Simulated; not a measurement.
# Y2Sb2O8, PBE: a self-consistent calculation at fixed positions

Program: an electronic-structure code (development build), plane waves with its own PAW datasets. The cell is disordered. It was generated, and needn't be a real material.

## Input

Lengths are in Å, energies in eV and positions fractional. Keys for the starting density, mixing and convergence are left out.

```yaml
crystal:
  lattice:
    - [4.794216, -1.014332, 0.18489]
    - [0.333386, 6.531743, 0.239184]
    - [0.45574, -1.739203, 5.162406]
  atoms:
    - { symbol: "Y", position: [0.265487, 0.125739, 0.695172] }
    - { symbol: "Y", position: [0.900019, 0.872898, 0.182425] }
    - { symbol: Sb, position: [0.436278, 0.671474, 0.492606] }
    - { symbol: Sb, position: [0.108225, 0.328244, 0.298409] }
    - { symbol: O, position: [0.648295, 0.597455, 0.819733] }
    - { symbol: O, position: [0.916522, 0.411396, 0.89537] }
    - { symbol: O, position: [0.479995, 0.458984, 0.056121] }
    - { symbol: O, position: [0.407695, 0.78966, 0.060444] }
    - { symbol: O, position: [0.780147, 0.16886, 0.991453] }
    - { symbol: O, position: [0.76678, 0.480669, 0.227085] }
    - { symbol: O, position: [0.189318, 0.61181, 0.842654] }
    - { symbol: O, position: [0.611792, 0.917881, 0.823437] }
kpoints:
  mp_grid: { grid: [4, 3, 4], shift: [0.0, 0.5, 0.5] }
magnetization:
  spin_polarized: false
scf:
  occupations: { method: fermi_dirac }
  lower_state_search: "off"
hamiltonian:
  pseudopotentials: { kind: paw }
  xc: pbe
basis:
  ecutwfc: 420
```

## Result

- Free energy: -25181.7222 eV per cell, -2098.4768 eV per atom (its zero depends on the PAW datasets)
- Energy extrapolated to zero smearing: -25181.6021 eV per cell
- Valence electrons: 100
- k-points at the start of the run: 24
- Spin: not polarised

Electrons near each atom are the smooth valence density's integral over a sphere (radii in Å: Y 1.40, Sb 1.40, O 0.95). The spheres may overlap, only waves up to 11 Å⁻¹ are summed, and the values aren't ionic charges.

| Atom | Electrons |
|---|---|
| Y 1 | 8.75 |
| Y 2 | 8.81 |
| Sb 3 | 13.26 |
| Sb 4 | 13.26 |
| O 5 | 5.40 |
| O 6 | 5.41 |
| O 7 | 5.50 |
| O 8 | 5.45 |
| O 9 | 5.45 |
| O 10 | 5.54 |
| O 11 | 5.51 |
| O 12 | 5.46 |

Long-wave Fourier components of the smooth valence density, as its integral over the cell times exp(-iG·r), in electrons:

| h k l | d, Å | Re | Im |
|---|---|---|---|
| 0 1 0 | 6.247 | -15.4 | 5.10 |
| 0 0 1 | 5.193 | 13.1 | -3.37 |
| 1 0 0 | 4.792 | -4.88 | -2.83 |
| 0 1 -1 | 4.622 | 4.72 | -8.48 |
| 1 -1 0 | 4.022 | 4.05 | 21.7 |
| 1 0 1 | 3.812 | 5.84 | 2.95 |
| 1 -1 1 | 3.749 | -2.72 | -11.7 |
| 1 1 0 | 3.614 | -0.19 | -17.7 |
| 0 1 1 | 3.567 | -4.56 | 3.29 |
| 1 0 -1 | 3.288 | 1.26 | 23.9 |
| 0 2 0 | 3.123 | -1.90 | 0.75 |
| 0 2 -1 | 3.046 | -12.7 | 4.08 |
| 1 1 -1 | 3.021 | 2.82 | 9.06 |
| 1 1 1 | 2.915 | 4.47 | 3.48 |

This state isn't known to be the ground state.
